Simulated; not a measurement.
# Na4Mg2Sn2, r2SCAN: a self-consistent calculation at fixed positions

Program: an electronic-structure code (development build), plane waves with its own PAW datasets. The cell is disordered. It was generated, and needn't be a real material.

## Input

Lengths are in Å, energies in eV and positions fractional. Keys for the starting density, mixing and convergence are left out.

```yaml
crystal:
  lattice:
    - [6.137088, -0.238324, 0.967741]
    - [-1.078725, 6.681451, -0.00772]
    - [-0.395399, -0.515526, 5.693007]
  atoms:
    - { symbol: Na, position: [0.320111, 0.46948, 0.596568] }
    - { symbol: Na, position: [0.165068, 0.852759, 0.227122] }
    - { symbol: Na, position: [0.45906, 0.290394, 0.067126] }
    - { symbol: Na, position: [0.846496, 0.629975, 0.822511] }
    - { symbol: Mg, position: [0.893188, 0.424816, 0.320122] }
    - { symbol: Mg, position: [0.963878, 0.161985, 0.895433] }
    - { symbol: Sn, position: [0.739838, 0.939425, 0.494691] }
    - { symbol: Sn, position: [0.303808, 0.926447, 0.720915] }
kpoints:
  mp_grid: { grid: [3, 3, 3], shift: [0.0, 0.5, 0.5] }
magnetization:
  spin_polarized: false
scf:
  occupations: { method: fermi_dirac }
  lower_state_search: "off"
hamiltonian:
  pseudopotentials: { kind: paw }
  xc: r2scan
basis:
  ecutwfc: 500
```

## Result

- Free energy: -21883.6038 eV per cell, -2735.4505 eV per atom (its zero depends on the PAW datasets)
- Energy extrapolated to zero smearing: -21883.5463 eV per cell
- Valence electrons: 84
- k-points at the start of the run: 14
- Spin: not polarised

Electrons near each atom are the smooth valence density's integral over a sphere (radii in Å: Na 1.40, Mg 1.40, Sn 1.40). The spheres may overlap, only waves up to 11 Å⁻¹ are summed, and the values aren't ionic charges.

| Atom | Electrons |
|---|---|
| Na 1 | 8.26 |
| Na 2 | 8.32 |
| Na 3 | 8.28 |
| Na 4 | 8.29 |
| Mg 5 | 8.78 |
| Mg 6 | 8.81 |
| Sn 7 | 12.16 |
| Sn 8 | 12.27 |

Long-wave Fourier components of the smooth valence density, as the integral over the cell of the density times exp(-iG·r), in electrons:

| h k l | d, Å | Re | Im |
|---|---|---|---|
| 0 1 0 | 6.625 | 8.40 | 1.33 |
| 1 0 0 | 6.080 | 8.44 | -1.55 |
| 0 0 1 | 5.695 | -5.36 | 9.22 |
| 1 -1 0 | 4.974 | -3.25 | -6.10 |
| 0 1 -1 | 4.460 | 2.41 | -16.8 |
| 1 0 1 | 4.324 | 8.14 | -6.93 |
| 0 1 1 | 4.191 | -6.82 | -5.28 |
| 1 1 0 | 4.108 | 0.97 | -1.34 |
| 1 0 -1 | 4.007 | -1.35 | -0.61 |
| 1 -1 1 | 3.968 | -1.58 | -9.98 |
| 1 -1 -1 | 3.558 | 8.29 | -22.0 |
| 1 1 1 | 3.352 | 10.7 | -12.4 |
| 0 2 0 | 3.312 | 10.6 | 18.1 |
| 1 1 -1 | 3.312 | 0.34 | -2.66 |

This state isn't known to be the ground state.
